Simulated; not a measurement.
# Mg2Si2CeFe3Pt, a composed functional +U: a self-consistent calculation at fixed positions

Program: an electronic-structure code (development build), plane waves with its own PAW datasets. The cell is a stack of two films. It was generated, and needn't be a real material.

## Input

Lengths are in Å, energies in eV and positions fractional. Keys for the starting density, mixing and convergence are left out.

```yaml
crystal:
  lattice:
    - [3.899224, -0.017995, -0.027546]
    - [-0.017995, 3.93278, -0.022555]
    - [-0.072628, -0.059468, 10.159788]
  atoms:
    - { symbol: Mg, position: [0.830286, 0.6816, 0.546336] }
    - { symbol: Mg, position: [0.315732, 0.185556, 0.5436] }
    - { symbol: Si, position: [0.325053, 0.685939, 0.378866] }
    - { symbol: Si, position: [0.32731, 0.677942, 0.083628] }
    - { symbol: Ce, position: [0.834565, 0.150754, 0.224123] }
    - { symbol: Fe, position: [0.339342, 0.744939, 0.73415] }
    - { symbol: Fe, position: [0.864065, 0.724599, 0.884811] }
    - { symbol: Fe, position: [0.353524, 0.223611, 0.887936] }
    - { symbol: Pt, position: [0.855702, 0.190151, 0.728891] }
kpoints:
  mp_grid: { grid: [5, 5, 2], shift: [0.0, 0.0, 0.0] }
magnetization:
  spin_polarized: false
scf:
  occupations: { method: fermi_dirac }
hamiltonian:
  pseudopotentials: { kind: paw }
  xc:
    exchange: { pbe: { weight: 1.0, kappa: 0.8, mu: 0.1752 } }
    correlation: { pbe: { weight: 1.0, beta: 0.0667 } }
  hubbard:
    projectors: all-electron-ortho-atomic
    sites:
      - { species: Ce, l: f, u_eff: 5.12 }
      - { species: Fe, l: d, u_eff: 3.96 }
basis:
  ecutwfc: 420
```

## Result

- Free energy: -37452.7590 eV per cell, -4161.4177 eV per atom (its zero depends on the PAW datasets)
- Energy extrapolated to zero smearing: -37452.6528 eV per cell
- Valence electrons: 106
- k-points at the start of the run: 26
- Spin: not polarised

Electrons near each atom are the smooth valence density's integral over a sphere (radii in Å: Mg 1.40, Si 1.40, Ce 1.40, Fe 1.40, Pt 1.40). The spheres may overlap, only waves up to 11 Å⁻¹ are summed, and the values aren't ionic charges.

| Atom | Electrons |
|---|---|
| Mg 1 | 9.36 |
| Mg 2 | 9.38 |
| Si 3 | 3.36 |
| Si 4 | 3.08 |
| Ce 5 | 9.26 |
| Fe 6 | 15.84 |
| Fe 7 | 15.66 |
| Fe 8 | 15.62 |
| Pt 9 | 17.25 |

Eigenvalues of the Hubbard occupation matrices (for one spin):

- Ce 5 4f: 0.01 0.01 0.01 0.01 0.01 0.01 0.42
- Fe 6 3d: 0.32 0.49 0.89 0.89 0.93
- Fe 7 3d: 0.31 0.40 0.90 0.90 0.91
- Fe 8 3d: 0.31 0.40 0.90 0.91 0.92

Long-wave Fourier components of the smooth valence density, as its integral over the cell times exp(-iG·r), in electrons:

| h k l | d, Å | Re | Im |
|---|---|---|---|
| 0 0 1 | 10.159 | 3.41 | 43.0 |
| 0 0 2 | 5.079 | -16.1 | 9.61 |
| 0 1 0 | 3.933 | 6.65 | -1.20 |
| 1 0 0 | 3.899 | 4.11 | 0.76 |
| 0 1 -1 | 3.682 | 4.20 | -1.92 |
| 1 0 -1 | 3.658 | -4.40 | 0.48 |
| 0 1 1 | 3.653 | -4.01 | 1.09 |
| 1 0 1 | 3.623 | 4.05 | 0.02 |
| 0 0 3 | 3.386 | -16.4 | 11.2 |
| 0 1 -2 | 3.127 | -4.76 | 3.96 |
| 1 0 -2 | 3.114 | -5.25 | -2.82 |
| 0 1 2 | 3.092 | -8.29 | 0.36 |
| 1 0 2 | 3.072 | -0.49 | -5.08 |
| 1 -1 0 | 2.782 | 6.51 | -7.30 |

This state isn't known to be the ground state.
